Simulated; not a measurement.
# SnYPd2, a composed functional: a self-consistent calculation at fixed positions

Program: an electronic-structure code (development build), plane waves with its own PAW datasets. The cell is a known structure type with other elements put in, at an estimated volume. It was generated, and needn't be a real material.

## Input

Lengths are in Å, energies in eV and positions fractional. Keys for the starting density, mixing and convergence are left out.

```yaml
crystal:
  lattice:
    - [0.0, 3.334732, 3.334732]
    - [3.334732, 0.0, 3.334732]
    - [3.334732, 3.334732, 0.0]
  atoms:
    - { symbol: Sn, position: [0.5, 0.5, 0.5] }
    - { symbol: "Y", position: [0.0, 0.0, 0.0] }
    - { symbol: Pd, position: [0.25, 0.25, 0.25] }
    - { symbol: Pd, position: [0.75, 0.75, 0.75] }
kpoints:
  mp_grid: { grid: [5, 5, 5], shift: [0.0, 0.0, 0.0] }
magnetization:
  spin_polarized: false
scf:
  occupations: { method: fermi_dirac }
  lower_state_search: "off"
hamiltonian:
  pseudopotentials: { kind: paw }
  xc: { exchange: { slater: 0.74, rpw86: 0.26 }, correlation: pbesol }
basis:
  ecutwfc: 420
```

## Result

- Free energy: -23378.5777 eV per cell, -5844.6444 eV per atom (its zero depends on the PAW datasets)
- Energy extrapolated to zero smearing: -23378.5414 eV per cell
- Valence electrons: 61
- k-points at the start of the run: 10
- Spin: not polarised

Electrons near each atom are the smooth valence density's integral over a sphere (radii in Å: Sn 1.40, Y 1.40, Pd 1.40). The spheres may overlap, only waves up to 11 Å⁻¹ are summed, and the values aren't ionic charges.

| Atom | Electrons |
|---|---|
| Sn 1 | 12.35 |
| Y 2 | 9.04 |
| Pd 3 | 17.36 |
| Pd 4 | 17.36 |

Long-wave Fourier components of the smooth valence density, as its integral over the cell times exp(-iG·r), in electrons:

| h k l | d, Å | Re | Im |
|---|---|---|---|
| 0 1 0 | 3.851 | -3.07 | 0.00 |
| 1 0 0 | 3.851 | -3.07 | 0.00 |
| 1 1 1 | 3.851 | -3.07 | 0.00 |
| 0 0 1 | 3.851 | -3.07 | 0.00 |
| 0 1 1 | 3.335 | -10.4 | 0.00 |
| 1 0 1 | 3.335 | -10.4 | 0.00 |
| 1 1 0 | 3.335 | -10.4 | 0.00 |
| 0 1 -1 | 2.358 | 28.5 | 0.00 |
| 1 0 -1 | 2.358 | 28.5 | 0.00 |
| 1 1 2 | 2.358 | 28.5 | 0.00 |
| 1 2 1 | 2.358 | 28.5 | 0.00 |
| 1 -1 0 | 2.358 | 28.5 | 0.00 |
| 2 1 1 | 2.358 | 28.5 | 0.00 |
| 0 2 1 | 2.011 | -2.38 | 0.00 |

This state isn't known to be the ground state.
